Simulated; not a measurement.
# F6KTl2Mo, PBE: a self-consistent calculation at fixed positions

Program: an electronic-structure code (development build), plane waves with its own PAW datasets. The cell is strained, with displaced atoms. It was generated, and needn't be a real material.

## Input

Lengths are in Å, energies in eV and positions fractional. Keys for the starting density, mixing and convergence are left out.

```yaml
crystal:
  lattice:
    - [0.129908, 4.478544, 4.453526]
    - [4.549854, 0.096641, 4.486794]
    - [4.533376, 4.495333, 0.113119]
  atoms:
    - { symbol: F, position: [0.800301, 0.229729, 0.211755] }
    - { symbol: F, position: [0.187286, 0.812799, 0.246202] }
    - { symbol: F, position: [0.19278, 0.783529, 0.763425] }
    - { symbol: F, position: [0.74883, 0.200304, 0.854312] }
    - { symbol: F, position: [0.194114, 0.206892, 0.82627] }
    - { symbol: F, position: [0.781878, 0.780962, 0.220249] }
    - { symbol: K, position: [0.505191, 0.478134, 0.481739] }
    - { symbol: Tl, position: [0.287493, 0.287348, 0.192678] }
    - { symbol: Tl, position: [0.76978, 0.723919, 0.72872] }
    - { symbol: Mo, position: [0.996784, 0.975935, 0.028042] }
kpoints:
  mp_grid: { grid: [4, 4, 4], shift: [0.0, 0.5, 0.5] }
magnetization:
  spin_polarized: false
scf:
  occupations: { method: fermi_dirac }
  lower_state_search: "off"
hamiltonian:
  pseudopotentials: { kind: paw }
  xc: pbe
basis:
  ecutwfc: 420
```

## Result

- Free energy: -34234.7498 eV per cell, -3423.4750 eV per atom (its zero depends on the PAW datasets)
- Energy extrapolated to zero smearing: -34234.5794 eV per cell
- Valence electrons: 91
- k-points at the start of the run: 32
- Spin: not polarised

Electrons near each atom are the smooth valence density's integral over a sphere (radii in Å: F 0.96, K 1.40, Tl 1.40, Mo 1.40). The spheres may overlap, only waves up to 11 Å⁻¹ are summed, and the values aren't ionic charges.

| Atom | Electrons |
|---|---|
| F 1 | 6.74 |
| F 2 | 6.79 |
| F 3 | 6.69 |
| F 4 | 6.77 |
| F 5 | 6.76 |
| F 6 | 6.80 |
| K 7 | 7.92 |
| Tl 8 | 11.14 |
| Tl 9 | 11.12 |
| Mo 10 | 13.90 |

Long-wave Fourier components of the smooth valence density, as its integral over the cell times exp(-iG·r), in electrons:

| h k l | d, Å | Re | Im |
|---|---|---|---|
| 1 1 1 | 5.261 | 11.5 | -1.95 |
| 0 1 0 | 5.111 | 9.49 | 0.67 |
| 0 0 1 | 5.085 | 16.3 | -3.94 |
| 1 0 0 | 5.061 | 13.0 | 1.40 |
| 0 1 1 | 4.474 | 10.6 | -8.70 |
| 1 0 1 | 4.437 | 12.2 | -0.71 |
| 1 1 0 | 4.411 | 12.7 | 6.73 |
| 1 2 1 | 3.194 | 16.2 | 0.59 |
| 1 1 2 | 3.191 | 18.3 | 5.26 |
| 2 1 1 | 3.156 | 17.4 | -1.05 |
| 1 -1 0 | 3.112 | 19.1 | -6.42 |
| 0 1 -1 | 3.101 | 19.3 | -6.52 |
| 1 0 -1 | 3.091 | 16.5 | -1.05 |
| 1 2 2 | 2.740 | -1.01 | -4.21 |

This state isn't known to be the ground state.
